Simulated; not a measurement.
# Pr3Li3Pb3, PBE: a self-consistent calculation at fixed positions

Program: an electronic-structure code (development build), plane waves with its own PAW datasets. The cell is a known structure type with other elements put in, then strained and with its atoms displaced. It was generated, and needn't be a real material.

## Input

Lengths are in Å, energies in eV and positions fractional. Keys for the starting density, mixing and convergence are left out.

```yaml
crystal:
  lattice:
    - [2.533776, 4.394605, 5.7e-05]
    - [-2.533445, 4.394414, -0.002478]
    - [0.005628, -0.003104, 11.279383]
  atoms:
    - { symbol: Pr, position: [0.998937, 0.003328, 0.335036] }
    - { symbol: Pr, position: [0.002597, 0.006535, 0.667685] }
    - { symbol: Pr, position: [0.981273, 0.00233, 0.992542] }
    - { symbol: Li, position: [0.345927, 0.311304, 0.20235] }
    - { symbol: Li, position: [0.338569, 0.34379, 0.796884] }
    - { symbol: Li, position: [0.66495, 0.662006, 0.498169] }
    - { symbol: Pb, position: [0.654927, 0.701091, 0.165548] }
    - { symbol: Pb, position: [0.677144, 0.664612, 0.84697] }
    - { symbol: Pb, position: [0.343658, 0.324743, 0.503072] }
kpoints:
  mp_grid: { grid: [4, 4, 2], shift: [0.0, 0.0, 0.0] }
magnetization:
  spin_polarized: false
scf:
  occupations: { method: fermi_dirac }
  lower_state_search: "off"
hamiltonian:
  pseudopotentials: { kind: paw }
  xc: pbe
basis:
  ecutwfc: 420
```

## Result

- Free energy: -57138.8153 eV per cell, -6348.7573 eV per atom (its zero depends on the PAW datasets)
- Energy extrapolated to zero smearing: -57137.9805 eV per cell
- Valence electrons: 90
- k-points at the start of the run: 20
- Spin: not polarised

Electrons near each atom are the smooth valence density's integral over a sphere (radii in Å: Pr 1.40, Li 1.40, Pb 1.40). The spheres may overlap, only waves up to 11 Å⁻¹ are summed, and the values aren't ionic charges.

| Atom | Electrons |
|---|---|
| Pr 1 | 10.37 |
| Pr 2 | 10.37 |
| Pr 3 | 10.36 |
| Li 4 | 2.66 |
| Li 5 | 2.65 |
| Li 6 | 2.64 |
| Pb 7 | 12.12 |
| Pb 8 | 12.14 |
| Pb 9 | 12.14 |

Long-wave Fourier components of the smooth valence density, as its integral over the cell times exp(-iG·r), in electrons:

| h k l | d, Å | Re | Im |
|---|---|---|---|
| 0 0 1 | 11.279 | -0.22 | 0.33 |
| 0 0 2 | 5.640 | 0.29 | 1.44 |
| 1 1 0 | 4.394 | 4.95 | -5.51 |
| 1 0 0 | 4.390 | 5.51 | 8.23 |
| 0 1 0 | 4.390 | 8.90 | 6.75 |
| 1 1 -1 | 4.096 | -0.98 | -14.5 |
| 1 1 1 | 4.094 | -0.98 | -11.5 |
| 0 1 -1 | 4.092 | -0.69 | 17.0 |
| 1 0 1 | 4.092 | 0.65 | 17.0 |
| 1 0 -1 | 4.090 | 0.40 | 13.7 |
| 0 1 1 | 4.089 | 1.91 | 13.9 |
| 0 0 3 | 3.760 | -11.1 | 3.25 |
| 1 1 -2 | 3.467 | -0.17 | 8.28 |
| 0 1 -2 | 3.466 | -0.23 | -8.35 |

This state isn't known to be the ground state.
